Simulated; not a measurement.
# V2N2NaBr, a composed functional: a self-consistent calculation at fixed positions

Program: an electronic-structure code (development build), plane waves with its own PAW datasets. The cell is a stack of two films. It was generated, and needn't be a real material.

## Input

Lengths are in Å, energies in eV and positions fractional. Keys for the starting density, mixing and convergence are left out.

```yaml
crystal:
  lattice:
    - [3.483957, -0.002234, 0.020314]
    - [-1.743913, 3.020815, -0.018392]
    - [0.048757, -0.022824, 8.365774]
  atoms:
    - { symbol: V, position: [0.09471, 0.378248, 0.135522] }
    - { symbol: V, position: [0.740067, 0.704486, 0.315549] }
    - { symbol: "N", position: [0.748696, 0.670786, 0.043849] }
    - { symbol: "N", position: [0.418394, 0.030768, 0.197072] }
    - { symbol: Na, position: [0.452718, 0.99211, 0.523162] }
    - { symbol: Br, position: [0.148506, 0.40063, 0.779153] }
kpoints:
  mp_grid: { grid: [6, 6, 2], shift: [0.5, 0.5, 0.5] }
magnetization:
  spin_polarized: false
scf:
  occupations: { method: fermi_dirac }
  lower_state_search: "off"
hamiltonian:
  pseudopotentials: { kind: paw }
  xc: { exchange: rpw86, correlation: pbe }
basis:
  ecutwfc: 420
```

## Result

- Free energy: -10957.6489 eV per cell, -1826.2748 eV per atom (its zero depends on the PAW datasets)
- Energy extrapolated to zero smearing: -10957.5572 eV per cell
- Valence electrons: 52
- k-points at the start of the run: 36
- Spin: not polarised

Electrons near each atom are the smooth valence density's integral over a sphere (radii in Å: V 1.40, N 1.02, Na 1.40, Br 1.40). The spheres may overlap, only waves up to 11 Å⁻¹ are summed, and the values aren't ionic charges.

| Atom | Electrons |
|---|---|
| V 1 | 12.81 |
| V 2 | 12.38 |
| N 3 | 4.65 |
| N 4 | 4.87 |
| Na 5 | 8.52 |
| Br 6 | 5.99 |

Long-wave Fourier components of the smooth valence density, as its integral over the cell times exp(-iG·r), in electrons:

| h k l | d, Å | Re | Im |
|---|---|---|---|
| 0 0 1 | 8.365 | 2.06 | -18.6 |
| 0 0 2 | 4.183 | -5.14 | -7.75 |
| 0 1 0 | 3.020 | -2.34 | 3.20 |
| 1 -1 0 | 3.019 | 0.28 | 3.76 |
| 1 0 0 | 3.016 | -1.26 | 1.08 |
| 1 -1 1 | 2.852 | 3.56 | 0.33 |
| 0 1 -1 | 2.845 | -14.6 | -7.43 |
| 1 0 1 | 2.844 | 15.6 | -3.20 |
| 0 1 1 | 2.835 | -5.56 | -1.87 |
| 1 0 -1 | 2.831 | 4.32 | -0.66 |
| 1 -1 -1 | 2.828 | 4.35 | 10.9 |
| 0 0 3 | 2.788 | -6.61 | -1.68 |
| 1 -1 2 | 2.463 | -1.30 | 5.57 |
| 1 0 2 | 2.455 | -13.6 | -3.85 |

This state isn't known to be the ground state.
